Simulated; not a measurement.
# IrLiGa, a composed functional: a self-consistent calculation at fixed positions

Program: an electronic-structure code (development build), plane waves with its own PAW datasets. The cell is a known structure type with other elements put in, then strained and with its atoms displaced. It was generated, and needn't be a real material.

## Input

Lengths are in Å, energies in eV and positions fractional. Keys for the starting density, mixing and convergence are left out.

```yaml
crystal:
  lattice:
    - [-0.062721, 2.984887, 3.031703]
    - [2.852502, -0.039742, 3.008724]
    - [2.904321, 3.013727, -0.091561]
  atoms:
    - { symbol: Ir, position: [0.449511, 0.477605, 0.461089] }
    - { symbol: Li, position: [0.94555, 0.943867, 0.059936] }
    - { symbol: Ga, position: [0.262074, 0.215461, 0.301716] }
kpoints:
  mp_grid: { grid: [5, 5, 5], shift: [0.0, 0.0, 0.0] }
magnetization:
  spin_polarized: false
scf:
  occupations: { method: fermi_dirac }
  lower_state_search: "off"
hamiltonian:
  pseudopotentials: { kind: paw }
  xc: { exchange: r2scan, correlation: pbe }
basis:
  ecutwfc: 500
```

## Result

- Free energy: -15940.0984 eV per cell, -5313.3661 eV per atom (its zero depends on the PAW datasets)
- Energy extrapolated to zero smearing: -15940.0772 eV per cell
- Valence electrons: 33
- k-points at the start of the run: 63
- Spin: not polarised

Electrons near each atom are the smooth valence density's integral over a sphere (radii in Å: Ir 1.40, Li 1.40, Ga 1.40). The spheres may overlap, only waves up to 11 Å⁻¹ are summed, and the values aren't ionic charges.

| Atom | Electrons |
|---|---|
| Ir 1 | 16.09 |
| Li 2 | 2.87 |
| Ga 3 | 12.72 |

Long-wave Fourier components of the smooth valence density, as its integral over the cell times exp(-iG·r), in electrons:

| h k l | d, Å | Re | Im |
|---|---|---|---|
| 0 0 1 | 3.525 | -12.4 | -12.9 |
| 1 0 0 | 3.482 | -9.68 | -12.6 |
| 0 1 0 | 3.444 | -7.22 | -10.4 |
| 1 1 1 | 3.385 | -4.79 | 2.72 |
| 1 1 0 | 3.064 | 1.46 | 4.46 |
| 1 0 1 | 3.019 | 1.93 | 8.93 |
| 0 1 1 | 2.908 | 1.86 | 4.60 |
| 0 1 -1 | 2.175 | 14.1 | 4.18 |
| 1 0 -1 | 2.151 | 14.8 | 3.30 |
| 2 1 1 | 2.126 | 11.5 | 4.48 |
| 1 -1 0 | 2.099 | 14.5 | -1.00 |
| 1 1 2 | 2.090 | 11.4 | 1.41 |
| 1 2 1 | 2.070 | 12.3 | 5.70 |
| 1 1 -1 | 1.867 | -1.29 | -5.62 |

This state isn't known to be the ground state.
